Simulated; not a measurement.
# Cu4Mg2O6, PBE +U: a self-consistent calculation at fixed positions

Program: an electronic-structure code (development build), plane waves with its own PAW datasets. The cell is a known structure type with other elements put in, at an estimated volume. It was generated, and needn't be a real material.

## Input

Lengths are in Å, energies in eV and positions fractional. Keys for the starting density, mixing and convergence are left out.

```yaml
crystal:
  lattice:
    - [9.8588136, 0.0, 0.0]
    - [0.0, 3.60430486, 0.0]
    - [0.0, 0.0, 3.04357671]
  atoms:
    - { symbol: Cu, position: [0.072, 0.75, 0.72], spin: 1.0 }
    - { symbol: Cu, position: [0.428, 0.75, 0.72], spin: 1.0 }
    - { symbol: Cu, position: [0.572, 0.25, 0.28], spin: 1.0 }
    - { symbol: Cu, position: [0.928, 0.25, 0.28], spin: 1.0 }
    - { symbol: Mg, position: [0.25, 0.25, 0.245] }
    - { symbol: Mg, position: [0.75, 0.75, 0.755] }
    - { symbol: O, position: [0.064, 0.25, 0.753] }
    - { symbol: O, position: [0.436, 0.25, 0.753] }
    - { symbol: O, position: [0.564, 0.75, 0.247] }
    - { symbol: O, position: [0.936, 0.75, 0.247] }
    - { symbol: O, position: [0.25, 0.75, 0.387] }
    - { symbol: O, position: [0.75, 0.25, 0.613] }
kpoints:
  mp_grid: { grid: [2, 5, 6], shift: [0.5, 0.0, 0.0] }
magnetization:
  spin_polarized: true
scf:
  occupations: { method: fermi_dirac, width: 0.0154 }
hamiltonian:
  pseudopotentials: { kind: paw }
  xc: pbe
  hubbard:
    projectors: all-electron-ortho-atomic
    sites: [{ species: Cu, l: d, u_eff: 2.49 }]
total_charge: -1
basis:
  ecutwfc: 420
```

## Result

- Free energy: -33732.1865 eV per cell, -2811.0155 eV per atom (its zero depends on the PAW datasets)
- Energy extrapolated to zero smearing: -33732.1855 eV per cell
- Valence electrons: 133
- k-points at the start of the run: 12
- Spin: collinear
- Total spin moment of the cell: about 0.6 μB

Electrons near each atom are the smooth valence density's integral over a sphere (radii in Å: Cu 1.40, Mg 1.40, O 0.95). The spheres may overlap, only waves up to 11 Å⁻¹ are summed, and the values aren't ionic charges. The spin moments are the program's own, from other spheres that don't overlap.

| Atom | Electrons | Spin moment, μB |
|---|---|---|
| Cu 1 | 19.96 | 0.09 |
| Cu 2 | 19.96 | 0.09 |
| Cu 3 | 19.96 | 0.09 |
| Cu 4 | 19.96 | 0.09 |
| Mg 5 | 9.93 | 0.00 |
| Mg 6 | 9.93 | 0.00 |
| O 7 | 5.85 | 0.04 |
| O 8 | 5.85 | 0.04 |
| O 9 | 5.85 | 0.04 |
| O 10 | 5.85 | 0.04 |
| O 11 | 5.82 | 0.03 |
| O 12 | 5.82 | 0.03 |

Long-wave Fourier components of the smooth valence density, as its integral over the cell times exp(-iG·r), in electrons:

| h k l | d, Å | Re | Im |
|---|---|---|---|
| 2 0 0 | 4.929 | 29.1 | 0.00 |
| 1 1 0 | 3.385 | 14.1 | 0.00 |
| 1 -1 0 | 3.385 | -14.1 | 0.00 |
| 0 0 1 | 3.044 | -17.1 | 0.00 |
| 1 0 1 | 2.908 | 11.7 | 0.00 |
| 1 0 -1 | 2.908 | -11.7 | 0.00 |
| 2 0 1 | 2.590 | -0.29 | 0.00 |
| 2 0 -1 | 2.590 | -0.29 | 0.00 |
| 4 0 0 | 2.465 | 7.60 | 0.00 |
| 3 1 0 | 2.428 | 41.9 | 0.00 |
| 3 -1 0 | 2.428 | -41.9 | 0.00 |
| 0 1 1 | 2.325 | -43.2 | 0.00 |
| 0 1 -1 | 2.325 | 43.2 | 0.00 |
| 1 1 1 | 2.263 | -9.91 | 0.00 |

This state isn't known to be the ground state.
